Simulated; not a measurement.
# S4Li2Nb2, PBE: a self-consistent calculation at fixed positions

Program: an electronic-structure code (development build), plane waves with its own PAW datasets. The cell matches entry 1538423 of the Crystallography Open Database, at 1.030 times its volume per atom.

## Input

Lengths are in Å, energies in eV and positions fractional. Keys for the starting density, mixing and convergence are left out.

```yaml
crystal:
  lattice:
    - [1.681827, 2.91301, 0.0]
    - [-1.681827, 2.91301, 0.0]
    - [0.0, 0.0, 13.026463]
  atoms:
    - { symbol: S, position: [0.3333, 0.3334, 0.128] }
    - { symbol: S, position: [0.6666, 0.6667, 0.628] }
    - { symbol: S, position: [0.3333, 0.3334, 0.372] }
    - { symbol: S, position: [0.6667, 0.6667, 0.872] }
    - { symbol: Li, position: [0.0, 0.0, 0.0] }
    - { symbol: Li, position: [0.0, 0.0, 0.5] }
    - { symbol: Nb, position: [0.0, 0.0, 0.25] }
    - { symbol: Nb, position: [0.0, 0.0, 0.75] }
kpoints:
  mp_grid: { grid: [6, 6, 2], shift: [0.0, 0.0, 0.5] }
magnetization:
  spin_polarized: false
scf:
  occupations: { method: fermi_dirac, width: 0.0452 }
  lower_state_search: "off"
hamiltonian:
  pseudopotentials: { kind: paw }
  xc: pbe
basis:
  ecutwfc: 420
```

## Result

- Free energy: -13132.9107 eV per cell, -1641.6138 eV per atom (its zero depends on the PAW datasets)
- Energy extrapolated to zero smearing: -13132.9107 eV per cell
- Valence electrons: 56
- k-points at the start of the run: 21
- Spin: not polarised

Electrons near each atom are the smooth valence density's integral over a sphere (radii in Å: S 1.32, Li 1.40, Nb 1.40). The spheres may overlap, only waves up to 11 Å⁻¹ are summed, and the values aren't ionic charges.

| Atom | Electrons |
|---|---|
| S 1 | 5.52 |
| S 2 | 5.52 |
| S 3 | 5.52 |
| S 4 | 5.52 |
| Li 5 | 2.83 |
| Li 6 | 2.83 |
| Nb 7 | 11.43 |
| Nb 8 | 11.43 |

Long-wave Fourier components of the smooth valence density, as its integral over the cell times exp(-iG·r), in electrons:

| h k l | d, Å | Re | Im |
|---|---|---|---|
| 0 0 2 | 6.513 | -17.8 | 0.00 |
| 0 0 4 | 3.257 | 6.55 | 0.00 |
| 1 0 0 | 2.913 | 11.7 | 0.00 |
| 1 1 0 | 2.913 | 11.7 | 0.00 |
| 0 1 0 | 2.913 | 11.7 | 0.00 |
| 1 0 1 | 2.843 | -5.93 | 0.00 |
| 1 0 -1 | 2.843 | 5.93 | 0.00 |
| 1 1 1 | 2.843 | 5.93 | 0.00 |
| 1 1 -1 | 2.843 | -5.93 | 0.00 |
| 0 1 1 | 2.843 | -5.93 | 0.00 |
| 0 1 -1 | 2.843 | 5.93 | 0.00 |
| 1 0 2 | 2.659 | -8.02 | 0.00 |
| 1 0 -2 | 2.659 | -8.02 | 0.00 |
| 1 1 2 | 2.659 | -8.02 | 0.00 |

This state isn't known to be the ground state.
